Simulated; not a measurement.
# Sc8Te8, a composed functional: a self-consistent calculation at fixed positions

Program: an electronic-structure code (development build), plane waves with its own PAW datasets. The cell is a slab in vacuum. It was generated, and needn't be a real material.

## Input

Lengths are in Å, energies in eV and positions fractional. Keys for the starting density, mixing and convergence are left out.

```yaml
crystal:
  lattice:
    - [4.227822, 0.0, 0.0]
    - [-2.307105, 7.766285, 0.0]
    - [0.0, 0.0, 27.80786711]
  atoms:
    - { symbol: Sc, position: [0.70683, 0.130646, 0.36636836] }
    - { symbol: Sc, position: [0.310191, 0.355982, 0.47474833] }
    - { symbol: Sc, position: [0.890991, 0.490321, 0.58727693] }
    - { symbol: Sc, position: [0.447908, 0.738222, 0.69268591] }
    - { symbol: Sc, position: [0.904046, 0.54877, 0.3056689] }
    - { symbol: Sc, position: [0.469988, 0.691978, 0.40838645] }
    - { symbol: Sc, position: [0.064808, 0.90359, 0.54025268] }
    - { symbol: Sc, position: [0.687608, 0.127978, 0.64481321] }
    - { symbol: Te, position: [0.384028, 0.431452, 0.36473715] }
    - { symbol: Te, position: [0.900406, 0.606757, 0.47948473] }
    - { symbol: Te, position: [0.512767, 0.775209, 0.59176522] }
    - { symbol: Te, position: [0.102486, 0.96191, 0.69433111] }
    - { symbol: Te, position: [0.024398, 0.865277, 0.34654848] }
    - { symbol: Te, position: [0.616253, 0.056867, 0.47330582] }
    - { symbol: Te, position: [0.199308, 0.233448, 0.57222559] }
    - { symbol: Te, position: [0.889675, 0.437368, 0.67823982] }
kpoints:
  mp_grid: { grid: [5, 3, 1], shift: [0.5, 0.0, 0.0] }
magnetization:
  spin_polarized: false
scf:
  occupations: { method: cold, width: 0.2542 }
  lower_state_search: "off"
hamiltonian:
  pseudopotentials: { kind: paw }
  xc: { exchange: r2scan, correlation: pbe }
efield:
  axis: 3
  dipole_correction: true
basis:
  ecutwfc: 500
```

## Result

- Free energy: -73094.0560 eV per cell, -4568.3785 eV per atom (its zero depends on the PAW datasets)
- Energy extrapolated to zero smearing: -73094.0367 eV per cell
- Valence electrons: 216
- k-points at the start of the run: 8
- Spin: not polarised

Electrons near each atom are the smooth valence density's integral over a sphere (radii in Å: Sc 1.40, Te 1.40). The spheres may overlap, only waves up to 11 Å⁻¹ are summed, and the values aren't ionic charges.

| Atom | Electrons |
|---|---|
| Sc 1 | 9.31 |
| Sc 2 | 9.47 |
| Sc 3 | 9.60 |
| Sc 4 | 9.51 |
| Sc 5 | 9.48 |
| Sc 6 | 9.74 |
| Sc 7 | 9.62 |
| Sc 8 | 9.62 |
| Te 9 | 14.42 |
| Te 10 | 14.33 |
| Te 11 | 14.37 |
| Te 12 | 14.36 |
| Te 13 | 14.28 |
| Te 14 | 14.21 |
| Te 15 | 14.36 |
| Te 16 | 14.37 |

Long-wave Fourier components of the smooth valence density, as its integral over the cell times exp(-iG·r), in electrons:

| h k l | d, Å | Re | Im |
|---|---|---|---|
| 0 0 1 | 27.808 | -152 | 16.4 |
| 0 0 2 | 13.904 | 25.3 | -11.1 |
| 0 0 3 | 9.269 | 48.3 | -5.42 |
| 0 1 0 | 7.766 | -4.70 | 11.4 |
| 0 1 1 | 7.480 | 4.85 | 8.27 |
| 0 1 -1 | 7.480 | 1.45 | -16.8 |
| 0 0 4 | 6.952 | -29.2 | 6.05 |
| 0 1 2 | 6.780 | -3.99 | -16.9 |
| 0 1 -2 | 6.780 | 4.32 | 2.85 |
| 0 1 3 | 5.953 | 1.77 | 6.11 |
| 0 1 -3 | 5.953 | -7.04 | 8.14 |
| 0 0 5 | 5.562 | -21.0 | 11.9 |
| 0 1 4 | 5.180 | 3.17 | 5.11 |
| 0 1 -4 | 5.180 | 3.13 | 0.04 |

This state isn't known to be the ground state.
